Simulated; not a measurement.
# Pt4Er2Sn2, PBE +U: a self-consistent calculation at fixed positions

Program: an electronic-structure code (development build), plane waves with its own PAW datasets. The cell is a known structure type with other elements put in, then strained and with its atoms displaced. It was generated, and needn't be a real material.

## Input

Lengths are in Å, energies in eV and positions fractional. Keys for the starting density, mixing and convergence are left out.

```yaml
crystal:
  lattice:
    - [2.193893, 3.780698, 0.023828]
    - [-2.168955, 3.7663, 0.025676]
    - [-0.003698, 0.057181, 8.741421]
  atoms:
    - { symbol: Pt, position: [0.33896, 0.328043, 0.580564], spin: 0.0 }
    - { symbol: Pt, position: [0.691955, 0.643206, 0.070411], spin: 0.0 }
    - { symbol: Pt, position: [0.260759, 0.375332, 0.916283], spin: 0.0 }
    - { symbol: Pt, position: [0.711465, 0.626824, 0.414591], spin: 0.0 }
    - { symbol: Er, position: [0.357527, 0.320359, 0.24791], spin: 3.0 }
    - { symbol: Er, position: [0.632239, 0.69416, 0.749398], spin: 3.0 }
    - { symbol: Sn, position: [0.981657, 0.011729, 0.968706], spin: 0.0 }
    - { symbol: Sn, position: [0.979213, 0.008476, 0.47648], spin: 0.0 }
kpoints:
  mp_grid: { grid: [5, 5, 2], shift: [0.5, 0.0, 0.5] }
magnetization:
  spin_polarized: true
scf:
  occupations: { method: fermi_dirac }
hamiltonian:
  pseudopotentials: { kind: paw }
  xc: pbe
  hubbard:
    projectors: all-electron-ortho-atomic
    sites: [{ species: Er, l: f, u_eff: 2.86 }]
basis:
  ecutwfc: 420
```

## Result

- Free energy: -86318.6496 eV per cell, -10789.8312 eV per atom (its zero depends on the PAW datasets)
- Energy extrapolated to zero smearing: -86318.5644 eV per cell
- Valence electrons: 144
- k-points at the start of the run: 25
- Spin: collinear
- Total spin moment of the cell: about 5.8 μB

Electrons near each atom are the smooth valence density's integral over a sphere (radii in Å: Pt 1.40, Er 1.40, Sn 1.40). The spheres may overlap, only waves up to 11 Å⁻¹ are summed, and the values aren't ionic charges. The spin moments are the program's own, from other spheres that don't overlap.

| Atom | Electrons | Spin moment, μB |
|---|---|---|
| Pt 1 | 17.24 | 0.00 |
| Pt 2 | 17.32 | 0.00 |
| Pt 3 | 17.46 | 0.00 |
| Pt 4 | 17.37 | 0.00 |
| Er 5 | 20.04 | 2.87 |
| Er 6 | 20.09 | 2.88 |
| Sn 7 | 12.81 | 0.00 |
| Sn 8 | 12.78 | 0.00 |

Long-wave Fourier components of the smooth valence density, as its integral over the cell times exp(-iG·r), in electrons:

| h k l | d, Å | Re | Im |
|---|---|---|---|
| 0 0 1 | 8.741 | 0.66 | 1.43 |
| 0 0 2 | 4.370 | 14.7 | 8.25 |
| 1 0 0 | 3.788 | -17.7 | 2.48 |
| 1 1 0 | 3.773 | -24.0 | 0.18 |
| 0 1 0 | 3.766 | -25.9 | -1.82 |
| 1 0 1 | 3.483 | 1.74 | -2.25 |
| 1 1 1 | 3.481 | 6.60 | -2.96 |
| 1 0 -1 | 3.468 | 5.12 | -1.16 |
| 0 1 1 | 3.468 | -12.9 | 5.00 |
| 0 1 -1 | 3.450 | 8.57 | 0.47 |
| 1 1 -1 | 3.448 | -10.3 | -1.02 |
| 0 0 3 | 2.914 | 1.38 | 1.31 |
| 1 1 2 | 2.875 | 16.8 | 2.71 |
| 1 0 2 | 2.871 | 25.3 | 13.9 |

This state isn't known to be the ground state. An open f shell has many self-consistent states, and a run often ends in a higher one.
